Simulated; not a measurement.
# Cr2Cl4, r2SCAN: a self-consistent calculation at fixed positions

Program: an electronic-structure code (development build), plane waves with its own PAW datasets. The cell is a known structure type with other elements put in, at an estimated volume. It was generated, and needn't be a real material.

## Input

Lengths are in Å, energies in eV and positions fractional. Keys for the starting density, mixing and convergence are left out.

```yaml
crystal:
  lattice:
    - [5.8952976, 0.0, 0.0]
    - [0.0, 5.8952976, 0.0]
    - [0.0, 0.0, 3.87528376]
  atoms:
    - { symbol: Cr, position: [0.0, 0.0, 0.0], spin: 4.0 }
    - { symbol: Cr, position: [0.5, 0.5, 0.5], spin: 4.0 }
    - { symbol: Cl, position: [0.304, 0.304, 0.0] }
    - { symbol: Cl, position: [0.696, 0.696, 0.0] }
    - { symbol: Cl, position: [0.804, 0.196, 0.5] }
    - { symbol: Cl, position: [0.196, 0.804, 0.5] }
kpoints:
  mp_grid: { grid: [3, 3, 5], shift: [0.5, 0.5, 0.5] }
magnetization:
  spin_polarized: true
scf:
  occupations: { method: fermi_dirac }
hamiltonian:
  pseudopotentials: { kind: paw }
  xc: r2scan
basis:
  ecutwfc: 500
```

## Result

- Free energy: -11107.5693 eV per cell, -1851.2615 eV per atom (its zero depends on the PAW datasets)
- Energy extrapolated to zero smearing: -11107.5210 eV per cell
- Valence electrons: 56
- k-points at the start of the run: 9
- Spin: collinear
- Total spin moment of the cell: about 8.0 μB

Electrons near each atom are the smooth valence density's integral over a sphere (radii in Å: Cr 1.40, Cl 1.28). The spheres may overlap, only waves up to 11 Å⁻¹ are summed, and the values aren't ionic charges. The spin moments are the program's own, from other spheres that don't overlap.

| Atom | Electrons | Spin moment, μB |
|---|---|---|
| Cr 1 | 12.88 | 3.60 |
| Cr 2 | 12.88 | 3.60 |
| Cl 3 | 6.27 | -0.02 |
| Cl 4 | 6.27 | -0.02 |
| Cl 5 | 6.27 | -0.02 |
| Cl 6 | 6.27 | -0.02 |

Long-wave Fourier components of the smooth valence density, as the integral over the cell of the density times exp(-iG·r), in electrons:

| h k l | d, Å | Re | Im |
|---|---|---|---|
| 1 1 0 | 4.169 | 24.0 | 0.00 |
| 1 -1 0 | 4.169 | 24.0 | 0.00 |
| 0 1 1 | 3.238 | 14.4 | 0.00 |
| 0 1 -1 | 3.238 | 14.4 | 0.00 |
| 1 0 1 | 3.238 | 14.4 | 0.00 |
| 1 0 -1 | 3.238 | 14.4 | 0.00 |
| 0 2 0 | 2.948 | 7.97 | 0.00 |
| 2 0 0 | 2.948 | 7.97 | 0.00 |
| 1 1 1 | 2.838 | -11.5 | 0.00 |
| 1 1 -1 | 2.838 | -11.5 | 0.00 |
| 1 -1 1 | 2.838 | 11.5 | 0.00 |
| 1 -1 -1 | 2.838 | 11.5 | 0.00 |
| 1 2 0 | 2.636 | 6.74 | 0.00 |
| 1 -2 0 | 2.636 | -6.74 | 0.00 |

This state isn't known to be the ground state.
